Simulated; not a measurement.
# Hf2Si2Te2K2Tm2S4, r2SCAN: a self-consistent calculation at fixed positions

Program: an electronic-structure code (development build), plane waves with its own PAW datasets. The cell is a stack of two films. It was generated, and needn't be a real material.

## Input

Lengths are in Å, energies in eV and positions fractional. Keys for the starting density, mixing and convergence are left out.

```yaml
crystal:
  lattice:
    - [3.879852, 0.136781, -0.013931]
    - [0.328031, 9.1704, 0.247326]
    - [-0.037269, 0.275901, 10.139244]
  atoms:
    - { symbol: Hf, position: [0.431124, 0.621249, 0.092186] }
    - { symbol: Hf, position: [0.922081, 0.168215, 0.28357] }
    - { symbol: Si, position: [0.918935, 0.393255, 0.090244] }
    - { symbol: Si, position: [0.425007, 0.38742, 0.269095] }
    - { symbol: Te, position: [0.421846, 0.036282, 0.102305] }
    - { symbol: Te, position: [0.923937, 0.7473, 0.275553] }
    - { symbol: K, position: [0.403876, 0.455262, 0.525254] }
    - { symbol: K, position: [0.927775, 0.664303, 0.819847] }
    - { symbol: Tm, position: [0.415322, 0.957495, 0.542172] }
    - { symbol: Tm, position: [0.925358, 0.171539, 0.81105] }
    - { symbol: S, position: [0.940377, 0.745774, 0.516097] }
    - { symbol: S, position: [0.384929, 0.960172, 0.798395] }
    - { symbol: S, position: [0.899482, 0.165826, 0.557087] }
    - { symbol: S, position: [0.394069, 0.390184, 0.836346] }
kpoints:
  mp_grid: { grid: [5, 2, 2], shift: [0.0, 0.0, 0.5] }
magnetization:
  spin_polarized: false
scf:
  occupations: { method: fermi_dirac }
  lower_state_search: standard
hamiltonian:
  pseudopotentials: { kind: paw }
  xc: r2scan
basis:
  ecutwfc: 500
```

## Result

- Free energy: -79297.8489 eV per cell, -5664.1321 eV per atom (its zero depends on the PAW datasets)
- Energy extrapolated to zero smearing: -79297.4728 eV per cell
- Valence electrons: 180
- k-points at the start of the run: 10
- Spin: not polarised

Electrons near each atom are the smooth valence density's integral over a sphere (radii in Å: Hf 1.40, Si 1.40, Te 1.40, K 1.40, Tm 1.40, S 1.32). The spheres may overlap, only waves up to 11 Å⁻¹ are summed, and the values aren't ionic charges.

| Atom | Electrons |
|---|---|
| Hf 1 | 23.81 |
| Hf 2 | 23.82 |
| Si 3 | 3.14 |
| Si 4 | 3.33 |
| Te 5 | 14.09 |
| Te 6 | 14.14 |
| K 7 | 7.89 |
| K 8 | 7.88 |
| Tm 9 | 20.90 |
| Tm 10 | 20.86 |
| S 11 | 5.43 |
| S 12 | 5.43 |
| S 13 | 5.46 |
| S 14 | 5.27 |

Long-wave Fourier components of the smooth valence density, as its integral over the cell times exp(-iG·r), in electrons:

| h k l | d, Å | Re | Im |
|---|---|---|---|
| 0 0 1 | 10.128 | 3.99 | -19.6 |
| 0 1 0 | 9.143 | 26.1 | -7.45 |
| 0 1 1 | 6.979 | -9.99 | 7.87 |
| 0 1 -1 | 6.610 | -30.6 | -3.55 |
| 0 0 2 | 5.064 | -14.7 | -11.9 |
| 0 2 0 | 4.572 | -3.67 | -46.8 |
| 0 1 2 | 4.536 | 16.9 | 26.0 |
| 0 1 -2 | 4.331 | -28.6 | 21.2 |
| 0 2 1 | 4.255 | -21.1 | -20.0 |
| 0 2 -1 | 4.084 | 12.1 | -40.6 |
| 1 0 0 | 3.872 | 1.16 | -2.11 |
| 1 1 0 | 3.661 | 20.5 | -22.1 |
| 1 0 -1 | 3.629 | -9.25 | -2.72 |
| 1 0 1 | 3.605 | -4.25 | -1.03 |

This state isn't known to be the ground state.
